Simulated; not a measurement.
# Pd3Gd, PBE: a self-consistent calculation at fixed positions

Program: an electronic-structure code (development build), plane waves with its own PAW datasets. The cell is strained, with displaced atoms. It was generated, and needn't be a real material.

## Input

Lengths are in Å, energies in eV and positions fractional. Keys for the starting density, mixing and convergence are left out.

```yaml
crystal:
  lattice:
    - [4.058668, -0.026258, 0.013841]
    - [-0.026258, 4.044874, -0.011827]
    - [0.013841, -0.011827, 4.037276]
  atoms:
    - { symbol: Pd, position: [0.0121, 0.482224, 0.499738] }
    - { symbol: Pd, position: [0.513049, 0.001732, 0.518854] }
    - { symbol: Pd, position: [0.512935, 0.501033, 0.005116] }
    - { symbol: Gd, position: [0.982585, 0.002187, 0.994276] }
kpoints:
  mp_grid: { grid: [5, 5, 5], shift: [0.5, 0.0, 0.0] }
magnetization:
  spin_polarized: false
scf:
  occupations: { method: fermi_dirac }
  lower_state_search: "off"
hamiltonian:
  pseudopotentials: { kind: paw }
  xc: pbe
basis:
  ecutwfc: 420
```

## Result

- Free energy: -30246.4546 eV per cell, -7561.6136 eV per atom (its zero depends on the PAW datasets)
- Energy extrapolated to zero smearing: -30246.0122 eV per cell
- Valence electrons: 72
- k-points at the start of the run: 63
- Spin: not polarised

Electrons near each atom are the smooth valence density's integral over a sphere (radii in Å: Pd 1.40, Gd 1.40). The spheres may overlap, only waves up to 11 Å⁻¹ are summed, and the values aren't ionic charges.

| Atom | Electrons |
|---|---|
| Pd 1 | 17.41 |
| Pd 2 | 17.42 |
| Pd 3 | 17.41 |
| Gd 4 | 16.13 |

Long-wave Fourier components of the smooth valence density, as its integral over the cell times exp(-iG·r), in electrons:

| h k l | d, Å | Re | Im |
|---|---|---|---|
| 1 0 0 | 4.058 | -1.09 | 2.67 |
| 0 1 0 | 4.045 | -0.97 | -1.81 |
| 0 0 1 | 4.037 | -0.98 | 1.66 |
| 1 -1 0 | 2.884 | -1.01 | 3.33 |
| 1 0 1 | 2.872 | -1.36 | 1.34 |
| 0 1 -1 | 2.866 | -1.14 | -0.77 |
| 1 0 -1 | 2.853 | -1.12 | 2.57 |
| 0 1 1 | 2.849 | -1.10 | 3.37 |
| 1 1 0 | 2.846 | -1.16 | 0.61 |
| 1 -1 1 | 2.356 | 35.3 | -3.14 |
| 1 -1 -1 | 2.337 | 35.2 | -0.97 |
| 1 1 1 | 2.327 | 34.9 | -1.60 |
| 1 1 -1 | 2.326 | 35.2 | 0.52 |
| 2 0 0 | 2.029 | 28.9 | -2.17 |

This state isn't known to be the ground state.
